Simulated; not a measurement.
# F6CrCs2, PBE: a self-consistent calculation at fixed positions

Program: an electronic-structure code (development build), plane waves with its own PAW datasets. The cell is disordered. It was generated, and needn't be a real material.

## Input

Lengths are in Å, energies in eV and positions fractional. Keys for the starting density, mixing and convergence are left out.

```yaml
crystal:
  lattice:
    - [6.481837, 1.090073, -0.695711]
    - [0.766511, 5.971809, 0.367601]
    - [-0.487962, -0.066965, 5.268164]
  atoms:
    - { symbol: F, position: [0.191665, 0.97518, 0.008521] }
    - { symbol: F, position: [0.073301, 0.84904, 0.652815] }
    - { symbol: F, position: [0.677455, 0.655769, 0.602529] }
    - { symbol: F, position: [0.367557, 0.920865, 0.336125] }
    - { symbol: F, position: [0.101105, 0.39824, 0.488554] }
    - { symbol: F, position: [0.090813, 0.193463, 0.211899] }
    - { symbol: Cr, position: [0.803585, 0.214851, 0.602628] }
    - { symbol: Cs, position: [0.817044, 0.809576, 0.138749] }
    - { symbol: Cs, position: [0.381136, 0.438303, 0.984001] }
kpoints:
  mp_grid: { grid: [3, 3, 4], shift: [0.5, 0.0, 0.5] }
magnetization:
  spin_polarized: false
scf:
  occupations: { method: fermi_dirac, width: 0.1167 }
  lower_state_search: "off"
hamiltonian:
  pseudopotentials: { kind: paw }
  xc: pbe
total_charge: 1
basis:
  ecutwfc: 420
```

## Result

- Free energy: -19561.7391 eV per cell, -2173.5266 eV per atom (its zero depends on the PAW datasets)
- Energy extrapolated to zero smearing: -19561.3113 eV per cell
- Valence electrons: 73
- k-points at the start of the run: 18
- Spin: not polarised

Electrons near each atom are the smooth valence density's integral over a sphere (radii in Å: F 0.96, Cr 1.40, Cs 1.40). The spheres may overlap, only waves up to 11 Å⁻¹ are summed, and the values aren't ionic charges.

| Atom | Electrons |
|---|---|
| F 1 | 6.43 |
| F 2 | 6.52 |
| F 3 | 6.52 |
| F 4 | 6.43 |
| F 5 | 6.49 |
| F 6 | 6.44 |
| Cr 7 | 12.28 |
| Cs 8 | 6.65 |
| Cs 9 | 6.64 |

Long-wave Fourier components of the smooth valence density, as its integral over the cell times exp(-iG·r), in electrons:

| h k l | d, Å | Re | Im |
|---|---|---|---|
| 1 0 0 | 6.192 | 13.8 | -2.64 |
| 0 1 0 | 5.760 | 8.42 | -2.93 |
| 0 0 1 | 5.162 | -10.5 | -0.27 |
| 1 1 0 | 5.019 | 5.99 | -12.7 |
| 1 0 -1 | 4.469 | 5.29 | -13.4 |
| 0 1 1 | 4.046 | 3.57 | -2.07 |
| 1 1 -1 | 3.773 | 7.56 | -7.86 |
| 1 -1 0 | 3.708 | 5.16 | 1.56 |
| 0 1 -1 | 3.670 | 5.33 | 9.54 |
| 1 0 1 | 3.600 | -16.0 | -9.61 |
| 1 1 1 | 3.446 | -6.72 | 18.6 |
| 1 -1 -1 | 3.331 | 10.2 | -5.37 |
| 2 1 0 | 3.140 | -1.53 | 3.91 |
| 2 0 0 | 3.096 | -9.81 | -5.57 |

This state isn't known to be the ground state.
